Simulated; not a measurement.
# As3Li2O6AgMg, r2SCAN: a self-consistent calculation at fixed positions

Program: an electronic-structure code (development build), plane waves with its own PAW datasets. The cell is a stack of two films. It was generated, and needn't be a real material.

## Input

Lengths are in Å, energies in eV and positions fractional. Keys for the starting density, mixing and convergence are left out.

```yaml
crystal:
  lattice:
    - [4.685037, 0.044307, -0.085846]
    - [-2.304147, 3.98748, 0.035153]
    - [-0.163728, -0.017111, 9.387213]
  atoms:
    - { symbol: As, position: [0.523802, 0.577022, 0.184385] }
    - { symbol: As, position: [0.199745, 0.924407, 0.166102] }
    - { symbol: Li, position: [0.86042, 0.290945, 0.410415] }
    - { symbol: Li, position: [0.218705, 0.895371, 0.514304] }
    - { symbol: O, position: [0.242021, 0.639674, 0.069071] }
    - { symbol: O, position: [0.464573, 0.260137, 0.051487] }
    - { symbol: O, position: [0.848759, 0.897608, 0.036464] }
    - { symbol: O, position: [0.45843, 0.860802, 0.305544] }
    - { symbol: O, position: [0.211353, 0.266965, 0.293639] }
    - { symbol: O, position: [0.860342, 0.67209, 0.321668] }
    - { symbol: Ag, position: [0.353806, 0.873598, 0.781435] }
    - { symbol: Mg, position: [0.649104, 0.521944, 0.879089] }
    - { symbol: As, position: [0.999932, 0.160656, 0.683716] }
kpoints:
  mp_grid: { grid: [5, 5, 2], shift: [0.0, 0.5, 0.5] }
magnetization:
  spin_polarized: false
scf:
  occupations: { method: fermi_dirac }
  lower_state_search: "off"
hamiltonian:
  pseudopotentials: { kind: paw }
  xc: r2scan
basis:
  ecutwfc: 500
```

## Result

- Free energy: -27943.3072 eV per cell, -2149.4852 eV per atom (its zero depends on the PAW datasets)
- Energy extrapolated to zero smearing: -27943.3042 eV per cell
- Valence electrons: 116
- k-points at the start of the run: 25
- Spin: not polarised

Electrons near each atom are the smooth valence density's integral over a sphere (radii in Å: As 1.40, Li 1.40, O 0.95, Ag 1.40, Mg 1.40). The spheres may overlap, only waves up to 11 Å⁻¹ are summed, and the values aren't ionic charges.

| Atom | Electrons |
|---|---|
| As 1 | 15.95 |
| As 2 | 15.92 |
| Li 3 | 3.06 |
| Li 4 | 2.60 |
| O 5 | 5.91 |
| O 6 | 5.87 |
| O 7 | 5.65 |
| O 8 | 5.78 |
| O 9 | 5.77 |
| O 10 | 5.70 |
| Ag 11 | 18.06 |
| Mg 12 | 9.11 |
| As 13 | 13.95 |

Long-wave Fourier components of the smooth valence density, as its integral over the cell times exp(-iG·r), in electrons:

| h k l | d, Å | Re | Im |
|---|---|---|---|
| 0 0 1 | 9.383 | 22.7 | -11.0 |
| 0 0 2 | 4.691 | -33.3 | -12.0 |
| 1 0 0 | 4.077 | -9.97 | -19.6 |
| 1 -1 0 | 4.010 | 7.95 | -6.08 |
| 0 1 0 | 4.009 | 11.0 | 16.6 |
| 1 0 -1 | 3.785 | -12.0 | -9.68 |
| 1 -1 -1 | 3.727 | 14.4 | 3.10 |
| 1 0 1 | 3.695 | -18.8 | 3.11 |
| 0 1 -1 | 3.691 | -14.7 | 0.17 |
| 0 1 1 | 3.682 | 4.03 | 22.6 |
| 1 -1 1 | 3.650 | -2.49 | -24.8 |
| 1 0 -2 | 3.128 | 18.6 | 22.5 |
| 0 0 3 | 3.127 | -3.81 | -11.5 |
| 1 -1 -2 | 3.093 | -3.76 | 5.20 |

This state isn't known to be the ground state.
